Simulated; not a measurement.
# Rb4Br6, a composed functional: a self-consistent calculation at fixed positions

Program: an electronic-structure code (development build), plane waves with its own PAW datasets. The cell is a known structure type with other elements put in, then strained and with its atoms displaced. It was generated, and needn't be a real material.

## Input

Lengths are in Å, energies in eV and positions fractional. Keys for the starting density, mixing and convergence are left out.

```yaml
crystal:
  lattice:
    - [4.22301, 5.914088, 0.087835]
    - [3.996306, -5.750062, -0.035625]
    - [-0.053014, -0.090702, -8.46946]
  atoms:
    - { symbol: Rb, position: [0.10951, 0.92689, 0.048578] }
    - { symbol: Rb, position: [0.904685, 0.092721, 0.57354] }
    - { symbol: Br, position: [0.777384, 0.212942, 0.005021] }
    - { symbol: Br, position: [0.258121, 0.768595, 0.49328] }
    - { symbol: Br, position: [0.102082, 0.397519, 0.182793] }
    - { symbol: Br, position: [0.892659, 0.533879, 0.683849] }
    - { symbol: Br, position: [0.608196, 0.946358, 0.198267] }
    - { symbol: Br, position: [0.37404, 0.082695, 0.651472] }
    - { symbol: Rb, position: [0.541369, 0.39234, 0.330454] }
    - { symbol: Rb, position: [0.458258, 0.570636, 0.838429] }
kpoints:
  mp_grid: { grid: [3, 3, 2], shift: [0.5, 0.5, 0.0] }
magnetization:
  spin_polarized: false
scf:
  occupations: { method: cold, width: 0.0131 }
  lower_state_search: "off"
hamiltonian:
  pseudopotentials: { kind: paw }
  xc: { exchange: r2scan, correlation: pbe }
basis:
  ecutwfc: 500
```

## Result

- Free energy: -29875.7227 eV per cell, -2987.5723 eV per atom (its zero depends on the PAW datasets)
- Energy extrapolated to zero smearing: -29875.7224 eV per cell
- Valence electrons: 78
- k-points at the start of the run: 10
- Spin: not polarised

Electrons near each atom are the smooth valence density's integral over a sphere (radii in Å: Rb 1.40, Br 1.40). The spheres may overlap, only waves up to 11 Å⁻¹ are summed, and the values aren't ionic charges.

| Atom | Electrons |
|---|---|
| Rb 1 | 7.44 |
| Rb 2 | 7.45 |
| Br 3 | 6.13 |
| Br 4 | 6.10 |
| Br 5 | 6.13 |
| Br 6 | 6.10 |
| Br 7 | 6.12 |
| Br 8 | 6.15 |
| Rb 9 | 7.46 |
| Rb 10 | 7.45 |

Long-wave Fourier components of the smooth valence density, as its integral over the cell times exp(-iG·r), in electrons:

| h k l | d, Å | Re | Im |
|---|---|---|---|
| 0 0 1 | 8.468 | -0.94 | -0.33 |
| 1 0 0 | 6.842 | -1.05 | -1.02 |
| 0 1 0 | 6.594 | 2.35 | -5.50 |
| 1 -1 0 | 5.828 | -5.77 | 1.26 |
| 1 0 -1 | 5.380 | 1.82 | 0.26 |
| 1 0 1 | 5.265 | 1.80 | 3.98 |
| 0 1 1 | 5.208 | -3.49 | -2.50 |
| 0 1 -1 | 5.197 | 3.48 | 1.16 |
| 1 -1 -1 | 4.848 | -2.25 | 2.89 |
| 1 -1 1 | 4.754 | 6.24 | 5.27 |
| 0 0 2 | 4.234 | 0.18 | -11.6 |
| 1 1 0 | 4.107 | 13.8 | -2.02 |
| 1 1 -1 | 3.713 | -4.51 | -1.59 |
| 1 1 1 | 3.678 | 7.37 | 1.40 |

This state isn't known to be the ground state.
